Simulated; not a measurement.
# La2Ge4Si2Li, a composed functional: a self-consistent calculation at fixed positions

Program: an electronic-structure code (development build), plane waves with its own PAW datasets. The cell is disordered. It was generated, and needn't be a real material.

## Input

Lengths are in Å, energies in eV and positions fractional. Keys for the starting density, mixing and convergence are left out.

```yaml
crystal:
  lattice:
    - [5.49913, 0.113781, 0.750114]
    - [0.586324, 6.143574, -0.722335]
    - [-0.587011, 0.51888, 5.897169]
  atoms:
    - { symbol: La, position: [0.86528, 0.022987, 0.365117] }
    - { symbol: La, position: [0.315096, 0.331893, 0.597333] }
    - { symbol: Ge, position: [0.626614, 0.049656, 0.911224] }
    - { symbol: Ge, position: [0.136889, 0.584171, 0.107546] }
    - { symbol: Ge, position: [0.494121, 0.778894, 0.627022] }
    - { symbol: Ge, position: [0.928894, 0.70712, 0.75257] }
    - { symbol: Si, position: [0.158653, 0.996612, 0.918334] }
    - { symbol: Si, position: [0.388045, 0.872, 0.237065] }
    - { symbol: Li, position: [0.590455, 0.436206, 0.144011] }
kpoints:
  mp_grid: { grid: [3, 3, 3], shift: [0.0, 0.0, 0.5] }
magnetization:
  spin_polarized: false
scf:
  occupations: { method: gaussian, width: 0.1198 }
  lower_state_search: "off"
hamiltonian:
  pseudopotentials: { kind: paw }
  xc: { exchange: rpbe, correlation: lda }
basis:
  ecutwfc: 420
```

## Result

- Free energy: -31508.1006 eV per cell, -3500.9001 eV per atom (its zero depends on the PAW datasets)
- Energy extrapolated to zero smearing: -31508.0762 eV per cell
- Valence electrons: 89
- k-points at the start of the run: 14
- Spin: not polarised

Electrons near each atom are the smooth valence density's integral over a sphere (radii in Å: La 1.40, Ge 1.40, Si 1.40, Li 1.40). The spheres may overlap, only waves up to 11 Å⁻¹ are summed, and the values aren't ionic charges.

| Atom | Electrons |
|---|---|
| La 1 | 8.37 |
| La 2 | 8.30 |
| Ge 3 | 13.08 |
| Ge 4 | 12.96 |
| Ge 5 | 13.11 |
| Ge 6 | 13.08 |
| Si 7 | 3.43 |
| Si 8 | 3.52 |
| Li 9 | 2.61 |

Long-wave Fourier components of the smooth valence density, as its integral over the cell times exp(-iG·r), in electrons:

| h k l | d, Å | Re | Im |
|---|---|---|---|
| 0 1 0 | 6.178 | 6.97 | 19.9 |
| 0 0 1 | 5.939 | 4.14 | 15.3 |
| 1 0 0 | 5.520 | -2.38 | 0.13 |
| 0 1 -1 | 4.375 | 9.26 | -6.31 |
| 1 1 0 | 4.336 | -12.2 | 23.8 |
| 0 1 1 | 4.194 | -11.0 | 3.33 |
| 1 0 1 | 4.131 | -0.89 | -6.45 |
| 1 0 -1 | 3.961 | 13.1 | 8.58 |
| 1 -1 0 | 3.926 | -11.3 | 10.9 |
| 1 1 1 | 3.508 | -2.59 | 1.56 |
| 1 1 -1 | 3.497 | -2.53 | 31.4 |
| 1 -1 1 | 3.364 | -13.4 | -2.28 |
| 1 -1 -1 | 3.193 | -21.8 | -8.00 |
| 0 2 0 | 3.089 | -0.36 | -11.1 |

This state isn't known to be the ground state.
